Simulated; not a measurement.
# CsO10Ba2Nb3, PBE: a self-consistent calculation at fixed positions

Program: an electronic-structure code (development build), plane waves with its own PAW datasets. The cell matches entry 1526807 of the Crystallography Open Database, at 1.026 times its volume per atom.

## Input

Lengths are in Å, energies in eV and positions fractional. Keys for the starting density, mixing and convergence are left out.

```yaml
crystal:
  lattice:
    - [4.010332, 0.0, 0.0]
    - [0.0, 4.010332, 0.0]
    - [0.0, 0.0, 15.711354]
  atoms:
    - { symbol: Cs, position: [0.5, 0.5, 0.5] }
    - { symbol: O, position: [0.0, 0.0, 0.402] }
    - { symbol: O, position: [0.0, 0.0, 0.598] }
    - { symbol: O, position: [0.0, 0.5, 0.268] }
    - { symbol: O, position: [0.5, 0.0, 0.268] }
    - { symbol: O, position: [0.0, 0.5, 0.732] }
    - { symbol: O, position: [0.5, 0.0, 0.732] }
    - { symbol: Ba, position: [0.5, 0.5, 0.1437] }
    - { symbol: Ba, position: [0.5, 0.5, 0.8563] }
    - { symbol: Nb, position: [0.0, 0.0, 0.2908] }
    - { symbol: Nb, position: [0.0, 0.0, 0.7092] }
    - { symbol: O, position: [0.0, 0.0, 0.122] }
    - { symbol: O, position: [0.0, 0.0, 0.878] }
    - { symbol: O, position: [0.0, 0.5, 0.0] }
    - { symbol: O, position: [0.5, 0.0, 0.0] }
    - { symbol: Nb, position: [0.0, 0.0, 0.0] }
kpoints:
  mp_grid: { grid: [5, 5, 2], shift: [0.0, 0.0, 0.0] }
magnetization:
  spin_polarized: false
scf:
  occupations: { method: fermi_dirac }
  lower_state_search: "off"
hamiltonian:
  pseudopotentials: { kind: paw }
  xc: pbe
basis:
  ecutwfc: 420
```

## Result

- Free energy: -36920.9722 eV per cell, -2307.5608 eV per atom (its zero depends on the PAW datasets)
- Energy extrapolated to zero smearing: -36920.9721 eV per cell
- Valence electrons: 128
- k-points at the start of the run: 12
- Spin: not polarised

Electrons near each atom are the smooth valence density's integral over a sphere (radii in Å: Cs 1.40, O 0.95, Ba 1.40, Nb 1.40). The spheres may overlap, only waves up to 11 Å⁻¹ are summed, and the values aren't ionic charges.

| Atom | Electrons |
|---|---|
| Cs 1 | 6.68 |
| O 2 | 5.73 |
| O 3 | 5.73 |
| O 4 | 5.73 |
| O 5 | 5.73 |
| O 6 | 5.73 |
| O 7 | 5.73 |
| Ba 8 | 7.40 |
| Ba 9 | 7.40 |
| Nb 10 | 12.09 |
| Nb 11 | 12.09 |
| O 12 | 5.72 |
| O 13 | 5.72 |
| O 14 | 5.77 |
| O 15 | 5.77 |
| Nb 16 | 12.21 |

Long-wave Fourier components of the smooth valence density, as its integral over the cell times exp(-iG·r), in electrons:

| h k l | d, Å | Re | Im |
|---|---|---|---|
| 0 0 1 | 15.711 | 17.5 | 0.00 |
| 0 0 2 | 7.856 | -11.7 | 0.00 |
| 0 0 3 | 5.237 | 19.7 | 0.00 |
| 0 1 0 | 4.010 | 31.2 | 0.00 |
| 1 0 0 | 4.010 | 31.2 | 0.00 |
| 0 0 4 | 3.928 | 22.9 | 0.00 |
| 0 1 1 | 3.886 | 1.38 | 0.00 |
| 0 1 -1 | 3.886 | 1.38 | 0.00 |
| 1 0 1 | 3.886 | 1.38 | 0.00 |
| 1 0 -1 | 3.886 | 1.38 | 0.00 |
| 0 1 2 | 3.572 | -3.94 | 0.00 |
| 0 1 -2 | 3.572 | -3.94 | 0.00 |
| 1 0 2 | 3.572 | -3.94 | 0.00 |
| 1 0 -2 | 3.572 | -3.94 | 0.00 |

This state isn't known to be the ground state.
